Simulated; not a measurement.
# P6Pd6Sr3, r2SCAN: a self-consistent calculation at fixed positions

Program: an electronic-structure code (development build), plane waves with its own PAW datasets. The cell is a slab in vacuum. It was generated, and needn't be a real material.

## Input

Lengths are in Å, energies in eV and positions fractional. Keys for the starting density, mixing and convergence are left out.

```yaml
crystal:
  lattice:
    - [4.248675, 0.0, 0.0]
    - [-0.21508, -4.16228, 0.0]
    - [0.0, 0.0, 29.82433653]
  atoms:
    - { symbol: P, position: [0.430534, 0.468158, 0.28500215] }
    - { symbol: P, position: [0.979987, 0.937038, 0.44073165] }
    - { symbol: P, position: [0.511395, 0.45294, 0.5942686] }
    - { symbol: P, position: [0.991006, 0.927438, 0.37079692] }
    - { symbol: P, position: [0.489143, 0.462571, 0.52322981] }
    - { symbol: P, position: [0.068771, 0.966015, 0.67993791] }
    - { symbol: Pd, position: [0.462245, 0.953438, 0.32243721] }
    - { symbol: Pd, position: [0.98653, 0.427259, 0.48550143] }
    - { symbol: Pd, position: [0.537272, 0.978839, 0.63882121] }
    - { symbol: Pd, position: [0.974433, 0.442358, 0.32576323] }
    - { symbol: Pd, position: [0.487987, 0.952041, 0.48171077] }
    - { symbol: Pd, position: [0.045851, 0.469253, 0.63805286] }
    - { symbol: Sr, position: [0.488114, 0.452302, 0.40533944] }
    - { symbol: Sr, position: [0.020555, 0.984157, 0.56268609] }
    - { symbol: Sr, position: [0.580693, 0.483706, 0.71499785] }
kpoints:
  mp_grid: { grid: [4, 4, 1], shift: [0.0, 0.5, 0.0] }
magnetization:
  spin_polarized: false
scf:
  occupations: { method: fermi_dirac }
  lower_state_search: "off"
hamiltonian:
  pseudopotentials: { kind: paw }
  xc: r2scan
efield:
  axis: 3
  dipole_correction: true
basis:
  ecutwfc: 500
```

## Result

- Free energy: -57144.6742 eV per cell, -3809.6449 eV per atom (its zero depends on the PAW datasets)
- Energy extrapolated to zero smearing: -57144.5513 eV per cell
- Valence electrons: 168
- k-points at the start of the run: 8
- Spin: not polarised

Electrons near each atom are the smooth valence density's integral over a sphere (radii in Å: P 1.39, Pd 1.40, Sr 1.40). The spheres may overlap, only waves up to 11 Å⁻¹ are summed, and the values aren't ionic charges.

| Atom | Electrons |
|---|---|
| P 1 | 4.61 |
| P 2 | 5.08 |
| P 3 | 5.04 |
| P 4 | 4.96 |
| P 5 | 5.13 |
| P 6 | 4.80 |
| Pd 7 | 17.47 |
| Pd 8 | 17.63 |
| Pd 9 | 17.63 |
| Pd 10 | 17.48 |
| Pd 11 | 17.63 |
| Pd 12 | 17.62 |
| Sr 13 | 8.18 |
| Sr 14 | 8.22 |
| Sr 15 | 8.08 |

Long-wave Fourier components of the smooth valence density, as its integral over the cell times exp(-iG·r), in electrons:

| h k l | d, Å | Re | Im |
|---|---|---|---|
| 0 0 1 | 29.824 | -115 | -2.67 |
| 0 0 2 | 14.912 | 11.5 | -0.82 |
| 0 0 3 | 9.941 | 40.4 | 7.20 |
| 0 0 4 | 7.456 | -12.8 | -3.99 |
| 0 0 5 | 5.965 | -38.1 | -15.7 |
| 0 0 6 | 4.971 | 54.3 | 39.0 |
| 0 0 7 | 4.261 | -33.6 | -41.5 |
| 1 0 0 | 4.243 | -5.39 | -1.95 |
| 1 0 1 | 4.201 | -2.87 | 2.24 |
| 1 0 -1 | 4.201 | 3.59 | 1.06 |
| 0 1 0 | 4.162 | -4.80 | -4.76 |
| 0 1 1 | 4.122 | -0.06 | 3.23 |
| 0 1 -1 | 4.122 | 0.16 | 3.82 |
| 1 0 2 | 4.081 | 6.73 | -3.16 |

This state isn't known to be the ground state.
